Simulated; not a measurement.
# O6Sr2ReDy, PBE: a self-consistent calculation at fixed positions

Program: an electronic-structure code (development build), plane waves with its own PAW datasets. The cell is strained, with displaced atoms. It was generated, and needn't be a real material.

## Input

Lengths are in Å, energies in eV and positions fractional. Keys for the starting density, mixing and convergence are left out.

```yaml
crystal:
  lattice:
    - [0.051533, 3.969816, 3.907736]
    - [4.13677, -0.098356, 4.057625]
    - [4.231747, 4.214682, -0.193333]
  atoms:
    - { symbol: O, position: [0.725893, 0.254114, 0.249638] }
    - { symbol: O, position: [0.239167, 0.706042, 0.235306] }
    - { symbol: O, position: [0.23371, 0.712496, 0.755798] }
    - { symbol: O, position: [0.753485, 0.229354, 0.727369] }
    - { symbol: O, position: [0.201032, 0.265293, 0.791502] }
    - { symbol: O, position: [0.762808, 0.76311, 0.217991] }
    - { symbol: Sr, position: [0.267676, 0.260887, 0.256253] }
    - { symbol: Sr, position: [0.782764, 0.736978, 0.745703] }
    - { symbol: Re, position: [0.022505, 0.992835, 0.975062] }
    - { symbol: Dy, position: [0.482597, 0.480072, 0.517862] }
kpoints:
  mp_grid: { grid: [4, 4, 4], shift: [0.5, 0.0, 0.0] }
magnetization:
  spin_polarized: true
scf:
  occupations: { method: fermi_dirac }
hamiltonian:
  pseudopotentials: { kind: paw }
  xc: pbe
basis:
  ecutwfc: 420
```

## Result

- Free energy: -31974.6767 eV per cell, -3197.4677 eV per atom (its zero depends on the PAW datasets)
- Energy extrapolated to zero smearing: -31974.6090 eV per cell
- Valence electrons: 91
- k-points at the start of the run: 32
- Spin: collinear
- Total spin moment of the cell: about 3.1 μB

Electrons near each atom are the smooth valence density's integral over a sphere (radii in Å: O 0.95, Sr 1.40, Re 1.40, Dy 1.40). The spheres may overlap, only waves up to 11 Å⁻¹ are summed, and the values aren't ionic charges. The spin moments are the program's own, from other spheres that don't overlap.

| Atom | Electrons | Spin moment, μB |
|---|---|---|
| O 1 | 5.67 | 0.02 |
| O 2 | 5.70 | -0.04 |
| O 3 | 5.76 | 0.01 |
| O 4 | 5.72 | 0.00 |
| O 5 | 5.82 | -0.05 |
| O 6 | 5.67 | -0.03 |
| Sr 7 | 8.04 | -0.01 |
| Sr 8 | 8.02 | -0.01 |
| Re 9 | 13.95 | -0.86 |
| Dy 10 | 18.72 | 4.88 |

Long-wave Fourier components of the smooth valence density, as its integral over the cell times exp(-iG·r), in electrons:

| h k l | d, Å | Re | Im |
|---|---|---|---|
| 0 0 1 | 4.968 | -2.81 | 3.39 |
| 0 1 0 | 4.821 | -8.01 | -1.79 |
| 1 1 1 | 4.665 | -4.30 | -1.23 |
| 1 0 0 | 4.590 | -1.85 | -3.07 |
| 0 1 1 | 4.156 | 22.6 | 3.51 |
| 1 0 1 | 4.129 | 23.7 | 2.78 |
| 1 1 0 | 4.069 | 22.7 | 8.91 |
| 0 1 -1 | 3.026 | 20.8 | 3.05 |
| 1 1 2 | 2.981 | 21.1 | -5.76 |
| 1 0 -1 | 2.920 | 20.3 | -4.26 |
| 1 2 1 | 2.895 | 18.8 | 5.15 |
| 1 -1 0 | 2.880 | 19.4 | 0.08 |
| 2 1 1 | 2.785 | 18.7 | -1.61 |
| 1 0 2 | 2.575 | -1.55 | 2.64 |

This state isn't known to be the ground state. An open f shell has many self-consistent states, and a run often ends in a higher one.
